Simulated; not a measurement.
# Cs2O4H6, r2SCAN: a self-consistent calculation at fixed positions

Program: an electronic-structure code (development build), plane waves with its own PAW datasets. The cell is a known structure type with other elements put in, at an estimated volume, with no exact symmetry. It was generated, and needn't be a real material.

## Input

Lengths are in Å, energies in eV and positions fractional. Keys for the starting density, mixing and convergence are left out.

```yaml
crystal:
  lattice:
    - [-3.86e-05, 4.35309845, -0.00058096]
    - [4.35342308, -3.86e-05, 0.00063737]
    - [2.17556743, 2.17755576, -7.6835986]
  atoms:
    - { symbol: Cs, position: [0.866153, 0.126065, 0.753749] }
    - { symbol: Cs, position: [0.124868, 0.874871, 0.252255] }
    - { symbol: O, position: [0.705172, 0.459212, 0.090428] }
    - { symbol: O, position: [0.457683, 0.708949, 0.59027] }
    - { symbol: O, position: [0.294723, 0.537791, 0.912066] }
    - { symbol: O, position: [0.542379, 0.303981, 0.411834] }
    - { symbol: H, position: [0.626717, 0.368564, 0.250192] }
    - { symbol: H, position: [0.379705, 0.634479, 0.744283] }
    - { symbol: H, position: [0.498435, 0.502271, 0.001588] }
    - { symbol: H, position: [0.501007, 0.993196, 0.500442] }
    - { symbol: H, position: [0.997793, 0.502869, 0.997528] }
    - { symbol: H, position: [0.491808, 0.496779, 0.500716] }
kpoints:
  mp_grid: { grid: [4, 4, 3], shift: [0.0, 0.0, 0.0] }
magnetization:
  spin_polarized: false
scf:
  occupations: { method: fermi_dirac, width: 0.0329 }
  lower_state_search: "off"
hamiltonian:
  pseudopotentials: { kind: paw }
  xc: r2scan
basis:
  ecutwfc: 500
```

## Result

- Free energy: -13745.3865 eV per cell, -1145.4489 eV per atom (its zero depends on the PAW datasets)
- Energy extrapolated to zero smearing: -13745.3865 eV per cell
- Valence electrons: 48
- k-points at the start of the run: 26
- Spin: not polarised

Electrons near each atom are the smooth valence density's integral over a sphere (radii in Å: Cs 1.40, O 0.95, H 0.66). The spheres may overlap, only waves up to 11 Å⁻¹ are summed, and the values aren't ionic charges.

| Atom | Electrons |
|---|---|
| Cs 1 | 6.69 |
| Cs 2 | 6.69 |
| O 3 | 5.80 |
| O 4 | 5.82 |
| O 5 | 5.78 |
| O 6 | 5.79 |
| H 7 | 0.77 |
| H 8 | 0.78 |
| H 9 | 0.69 |
| H 10 | 0.68 |
| H 11 | 0.69 |
| H 12 | 0.71 |

Long-wave Fourier components of the smooth valence density, as its integral over the cell times exp(-iG·r), in electrons:

| h k l | d, Å | Re | Im |
|---|---|---|---|
| 0 0 1 | 7.684 | 0.06 | -0.01 |
| 0 1 0 | 4.189 | -8.78 | 0.04 |
| 1 0 1 | 4.189 | 8.30 | -0.13 |
| 0 1 1 | 4.188 | -8.20 | -0.02 |
| 1 0 0 | 4.188 | -8.76 | 0.17 |
| 0 0 2 | 3.842 | 1.47 | 0.17 |
| 0 1 -1 | 3.318 | -4.66 | -0.46 |
| 1 0 2 | 3.317 | -4.40 | 0.04 |
| 0 1 2 | 3.317 | -4.40 | -0.12 |
| 1 0 -1 | 3.317 | 4.83 | 0.26 |
| 1 -1 0 | 3.078 | 0.39 | 0.03 |
| 1 1 1 | 3.078 | -0.41 | -0.02 |
| 1 -1 1 | 2.858 | -15.7 | -0.21 |
| 1 1 0 | 2.857 | 15.5 | -0.03 |

This state isn't known to be the ground state.
